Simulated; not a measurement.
# InV, PBE: a self-consistent calculation at fixed positions

Program: an electronic-structure code (development build), plane waves with its own PAW datasets. The system is an isolated atom, molecule or cluster in a periodic box.

## Input

Lengths are in Å, energies in eV and positions fractional. Keys for the starting density, mixing and convergence are left out.

```yaml
crystal:
  lattice:
    - [12.119242, 0.0, 0.0]
    - [0.0, 12.119242, 0.0]
    - [0.0, 0.0, 12.119242]
  atoms:
    - { symbol: In, position: [0.5, 0.5, 0.293716463], spin: 1.0 }
    - { symbol: V, position: [0.5, 0.5, 0.706283537], spin: 3.0 }
kpoints:
  mp_grid: { grid: [1, 1, 1], shift: [0.0, 0.0, 0.0] }
magnetization:
  spin_polarized: true
scf:
  occupations: { method: gaussian, width: 0.0184 }
hamiltonian:
  pseudopotentials: { kind: paw }
  xc: pbe
basis:
  ecutwfc: 420
```

## Result

- Free energy: -8502.7342 eV per cell, -4251.3671 eV per atom (its zero depends on the PAW datasets)
- Energy extrapolated to zero smearing: -8502.7299 eV per cell
- Valence electrons: 26
- k-points at the start of the run: 1 (the crystal's symmetry wasn't imposed)
- Spin: collinear
- Total spin moment of the cell: about 6.0 μB

Electrons near each atom are the smooth valence density's integral over a sphere (radii in Å: In 1.40, V 1.40). The spheres may overlap, only waves up to 11 Å⁻¹ are summed, and the values aren't ionic charges. The spin moments are the program's own, from other spheres that don't overlap.

| Atom | Electrons | Spin moment, μB |
|---|---|---|
| In 1 | 11.23 | 0.68 |
| V 2 | 11.66 | 4.64 |

Long-wave Fourier components of the smooth valence density, as its integral over the cell times exp(-iG·r), in electrons:

| h k l | d, Å | Re | Im |
|---|---|---|---|
| 0 0 1 | 12.119 | -6.78 | 0.23 |
| 0 1 0 | 12.119 | -25.0 | 0.00 |
| 1 0 0 | 12.119 | -25.0 | 0.00 |
| 0 1 1 | 8.570 | 6.54 | -0.26 |
| 0 1 -1 | 8.570 | 6.54 | 0.26 |
| 1 0 1 | 8.570 | 6.54 | -0.26 |
| 1 0 -1 | 8.570 | 6.54 | 0.26 |
| 1 1 0 | 8.570 | 24.1 | 0.00 |
| 1 -1 0 | 8.570 | 24.0 | 0.00 |
| 1 1 1 | 6.997 | -6.33 | 0.25 |
| 1 1 -1 | 6.997 | -6.33 | -0.25 |
| 1 -1 1 | 6.997 | -6.31 | 0.33 |
| 1 -1 -1 | 6.997 | -6.31 | -0.33 |
| 0 0 2 | 6.060 | -18.9 | -0.32 |

A later search on this cell and these settings reached a state 19 meV per atom lower, so the state above isn't the ground state.
